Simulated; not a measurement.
# I4Sr4H2, HSE06: a self-consistent calculation at fixed positions

Program: an electronic-structure code (development build), plane waves with its own PAW datasets. The cell is a known structure type with other elements put in, at an estimated volume. It was generated, and needn't be a real material.

## Input

Lengths are in Å, energies in eV and positions fractional. Keys for the starting density, mixing and convergence are left out.

```yaml
crystal:
  lattice:
    - [0.0, 0.0, 6.428974]
    - [7.359839, 0.0, 0.0]
    - [3.67992, 6.431655, -3.214487]
  atoms:
    - { symbol: I, position: [0.84922, 0.29914, 0.69844] }
    - { symbol: I, position: [0.15078, 0.70086, 0.30156] }
    - { symbol: I, position: [0.65078, 0.99758, 0.30156] }
    - { symbol: I, position: [0.34922, 0.00242, 0.69844] }
    - { symbol: Sr, position: [0.59013, 0.58214, 0.18026] }
    - { symbol: Sr, position: [0.40987, 0.41786, 0.81974] }
    - { symbol: Sr, position: [0.90987, 0.7624, 0.81974] }
    - { symbol: Sr, position: [0.09013, 0.2376, 0.18026] }
    - { symbol: H, position: [0.25, 0.5, 0.0] }
    - { symbol: H, position: [0.75, 0.5, 0.0] }
kpoints:
  mp_grid: { grid: [2, 2, 2], shift: [0, 0, 0] }
magnetization:
  spin_polarized: false
scf:
  occupations: { method: fermi_dirac }
hamiltonian:
  pseudopotentials: { kind: paw }
  xc: hse06
basis:
  ecutwfc: 420
```

## Result

The hybrid ran on the mesh above. Its free energy and density were then corrected to a 3×3×3 mesh, by adding the change that a PBE run showed between the two meshes.

- Free energy: -44300.0424 eV per cell, -4430.0042 eV per atom (its zero depends on the PAW datasets)
- Valence electrons: 110
- k-points at the start of the run: 5
- Spin: not polarised

Electrons near each atom are the smooth valence density's integral over a sphere (radii in Å: I 1.40, Sr 1.40, H 0.66). The spheres may overlap, only waves up to 11 Å⁻¹ are summed, and the values aren't ionic charges.

| Atom | Electrons |
|---|---|
| I 1 | 15.15 |
| I 2 | 15.15 |
| I 3 | 15.15 |
| I 4 | 15.15 |
| Sr 5 | 8.04 |
| Sr 6 | 8.04 |
| Sr 7 | 8.04 |
| Sr 8 | 8.04 |
| H 9 | 0.69 |
| H 10 | 0.69 |

Long-wave Fourier components of the smooth valence density, as its integral over the cell times exp(-iG·r), in electrons:

| h k l | d, Å | Re | Im |
|---|---|---|---|
| 0 0 1 | 6.432 | -3.45 | 0.00 |
| 0 1 1 | 6.388 | 6.12 | 0.00 |
| 0 1 0 | 6.388 | 6.12 | 0.00 |
| 1 1 1 | 3.868 | 18.3 | 0.00 |
| 1 1 -1 | 3.868 | -18.3 | 0.00 |
| 1 -1 0 | 3.868 | -18.3 | 0.00 |
| 1 -1 -2 | 3.868 | 18.3 | 0.00 |
| 0 1 2 | 3.705 | -27.6 | 0.00 |
| 0 1 -1 | 3.705 | -27.6 | 0.00 |
| 0 2 1 | 3.680 | -24.6 | 0.00 |
| 0 0 2 | 3.216 | -45.2 | 0.00 |
| 2 0 -1 | 3.215 | 60.9 | 0.00 |
| 0 2 2 | 3.194 | 0.98 | 0.00 |
| 0 2 0 | 3.194 | 0.98 | 0.00 |

This state isn't known to be the ground state.
